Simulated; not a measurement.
# Hf2Cr4O12Cl2, PBE +U: a self-consistent calculation at fixed positions

Program: an electronic-structure code (development build), plane waves with its own PAW datasets. The cell is a known structure type with other elements put in, at an estimated volume. It was generated, and needn't be a real material.

## Input

Lengths are in Å, energies in eV and positions fractional. Keys for the starting density, mixing and convergence are left out.

```yaml
crystal:
  lattice:
    - [5.1268789, 0.0, 0.0]
    - [-2.56343945, 4.44001033, 0.0]
    - [0.0, 0.0, 14.38873111]
  atoms:
    - { symbol: Hf, position: [0.0, 0.0, 0.0] }
    - { symbol: Hf, position: [0.0, 0.0, 0.5] }
    - { symbol: Cr, position: [0.3333, 0.6667, 0.0] }
    - { symbol: Cr, position: [0.3333, 0.6667, 0.5] }
    - { symbol: Cr, position: [0.6667, 0.3333, 0.0] }
    - { symbol: Cr, position: [0.6667, 0.3333, 0.5] }
    - { symbol: O, position: [0.0, 0.63615, 0.0667] }
    - { symbol: O, position: [0.0, 0.63615, 0.5667] }
    - { symbol: O, position: [0.36385, 0.36385, 0.0667] }
    - { symbol: O, position: [0.36385, 0.36385, 0.5667] }
    - { symbol: O, position: [0.63615, 0.0, 0.0667] }
    - { symbol: O, position: [0.63615, 0.0, 0.5667] }
    - { symbol: O, position: [0.36385, 0.0, 0.4333] }
    - { symbol: O, position: [0.36385, 0.0, 0.9333] }
    - { symbol: O, position: [0.63615, 0.63615, 0.4333] }
    - { symbol: O, position: [0.63615, 0.63615, 0.9333] }
    - { symbol: O, position: [0.0, 0.36385, 0.4333] }
    - { symbol: O, position: [0.0, 0.36385, 0.9333] }
    - { symbol: Cl, position: [0.0, 0.0, 0.25] }
    - { symbol: Cl, position: [0.0, 0.0, 0.75] }
kpoints:
  mp_grid: { grid: [4, 4, 2], shift: [0.0, 0.0, 0.5] }
magnetization:
  spin_polarized: true
scf:
  occupations: { method: fermi_dirac }
hamiltonian:
  pseudopotentials: { kind: paw }
  xc: pbe
  hubbard:
    projectors: all-electron-ortho-atomic
    sites: [{ species: Cr, l: d, u: 4.73, j: 0.93 }]
basis:
  ecutwfc: 420
```

## Result

- Free energy: -53916.5745 eV per cell, -2695.8287 eV per atom (its zero depends on the PAW datasets)
- Energy extrapolated to zero smearing: -53916.3565 eV per cell
- Valence electrons: 194
- k-points at the start of the run: 10
- Spin: collinear
- Total spin moment of the cell: about 6.0 μB

Electrons near each atom are the smooth valence density's integral over a sphere (radii in Å: Hf 1.40, Cr 1.40, O 0.95, Cl 1.28). The spheres may overlap, only waves up to 11 Å⁻¹ are summed, and the values aren't ionic charges. The spin moments are the program's own, from other spheres that don't overlap.

| Atom | Electrons | Spin moment, μB |
|---|---|---|
| Hf 1 | 24.43 | 0.01 |
| Hf 2 | 24.43 | 0.01 |
| Cr 3 | 14.92 | 1.90 |
| Cr 4 | 14.92 | 1.90 |
| Cr 5 | 14.92 | 1.90 |
| Cr 6 | 14.92 | 1.90 |
| O 7 | 5.75 | -0.14 |
| O 8 | 5.75 | -0.14 |
| O 9 | 5.74 | -0.14 |
| O 10 | 5.74 | -0.14 |
| O 11 | 5.75 | -0.14 |
| O 12 | 5.75 | -0.14 |
| O 13 | 5.75 | -0.14 |
| O 14 | 5.75 | -0.14 |
| O 15 | 5.74 | -0.14 |
| O 16 | 5.74 | -0.14 |
| O 17 | 5.75 | -0.14 |
| O 18 | 5.75 | -0.14 |
| Cl 19 | 5.88 | -0.77 |
| Cl 20 | 5.88 | -0.77 |

Long-wave Fourier components of the smooth valence density, as its integral over the cell times exp(-iG·r), in electrons:

| h k l | d, Å | Re | Im |
|---|---|---|---|
| 0 0 2 | 7.194 | 132 | 0.00 |
| 0 1 0 | 4.440 | 22.9 | 0.00 |
| 1 0 0 | 4.440 | 22.9 | 0.00 |
| 1 -1 0 | 4.440 | 22.9 | 0.00 |
| 0 1 2 | 3.778 | 5.29 | 0.00 |
| 0 1 -2 | 3.778 | 5.29 | 0.00 |
| 1 0 2 | 3.778 | 5.29 | 0.00 |
| 1 0 -2 | 3.778 | 5.29 | 0.00 |
| 1 -1 2 | 3.778 | 5.27 | 0.00 |
| 1 -1 -2 | 3.778 | 5.27 | 0.00 |
| 0 0 4 | 3.597 | 81.7 | 0.00 |
| 0 1 4 | 2.795 | 22.3 | 0.00 |
| 0 1 -4 | 2.795 | 22.3 | 0.00 |
| 1 0 4 | 2.795 | 22.3 | 0.00 |

This state isn't known to be the ground state.
